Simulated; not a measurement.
# Sc2P2Se2, a composed functional: a self-consistent calculation at fixed positions

Program: an electronic-structure code (development build), plane waves with its own PAW datasets. The cell is a known structure type with other elements put in, at an estimated volume. It was generated, and needn't be a real material.

## Input

Lengths are in Å, energies in eV and positions fractional. Keys for the starting density, mixing and convergence are left out.

```yaml
crystal:
  lattice:
    - [0.0, 0.0, 4.874039]
    - [3.500088, 0.0, 0.0]
    - [1.750044, 6.232825, -2.437019]
  atoms:
    - { symbol: Sc, position: [0.6188, 0.8812, 0.2376] }
    - { symbol: Sc, position: [0.3812, 0.1188, 0.7624] }
    - { symbol: P, position: [0.221, 0.5, 0.0] }
    - { symbol: P, position: [0.779, 0.5, 0.0] }
    - { symbol: Se, position: [0.211, 0.789, 0.422] }
    - { symbol: Se, position: [0.789, 0.211, 0.578] }
kpoints:
  mp_grid: { grid: [4, 5, 3], shift: [0.0, 0.0, 0.0] }
magnetization:
  spin_polarized: false
scf:
  occupations: { method: fermi_dirac }
  lower_state_search: "off"
hamiltonian:
  pseudopotentials: { kind: paw }
  xc: { exchange: r2scan, correlation: pbesol }
basis:
  ecutwfc: 500
```

## Result

- Free energy: -16785.9259 eV per cell, -2797.6543 eV per atom (its zero depends on the PAW datasets)
- Energy extrapolated to zero smearing: -16785.8675 eV per cell
- Valence electrons: 64
- k-points at the start of the run: 31
- Spin: not polarised

Electrons near each atom are the smooth valence density's integral over a sphere (radii in Å: Sc 1.40, P 1.39, Se 1.40). The spheres may overlap, only waves up to 11 Å⁻¹ are summed, and the values aren't ionic charges.

| Atom | Electrons |
|---|---|
| Sc 1 | 9.73 |
| Sc 2 | 9.73 |
| P 3 | 4.79 |
| P 4 | 4.79 |
| Se 5 | 15.15 |
| Se 6 | 15.15 |

Long-wave Fourier components of the smooth valence density, as its integral over the cell times exp(-iG·r), in electrons:

| h k l | d, Å | Re | Im |
|---|---|---|---|
| 0 0 1 | 6.233 | -16.1 | 0.00 |
| 1 0 0 | 4.539 | -4.58 | 0.00 |
| 1 0 -1 | 4.539 | -4.59 | 0.00 |
| 0 1 0 | 3.370 | 11.4 | 0.00 |
| 0 1 1 | 3.370 | 11.4 | 0.00 |
| 1 0 1 | 3.162 | -6.32 | 0.00 |
| 1 0 -2 | 3.162 | -6.32 | 0.00 |
| 0 0 2 | 3.116 | 3.41 | 0.00 |
| 1 -1 -1 | 2.843 | 8.56 | 0.00 |
| 1 1 0 | 2.843 | 8.56 | 0.00 |
| 0 1 2 | 2.677 | -23.2 | 0.00 |
| 0 1 -1 | 2.677 | -23.2 | 0.00 |
| 1 1 -1 | 2.587 | -18.6 | 0.00 |
| 1 -1 -2 | 2.587 | -18.6 | 0.00 |

This state isn't known to be the ground state.
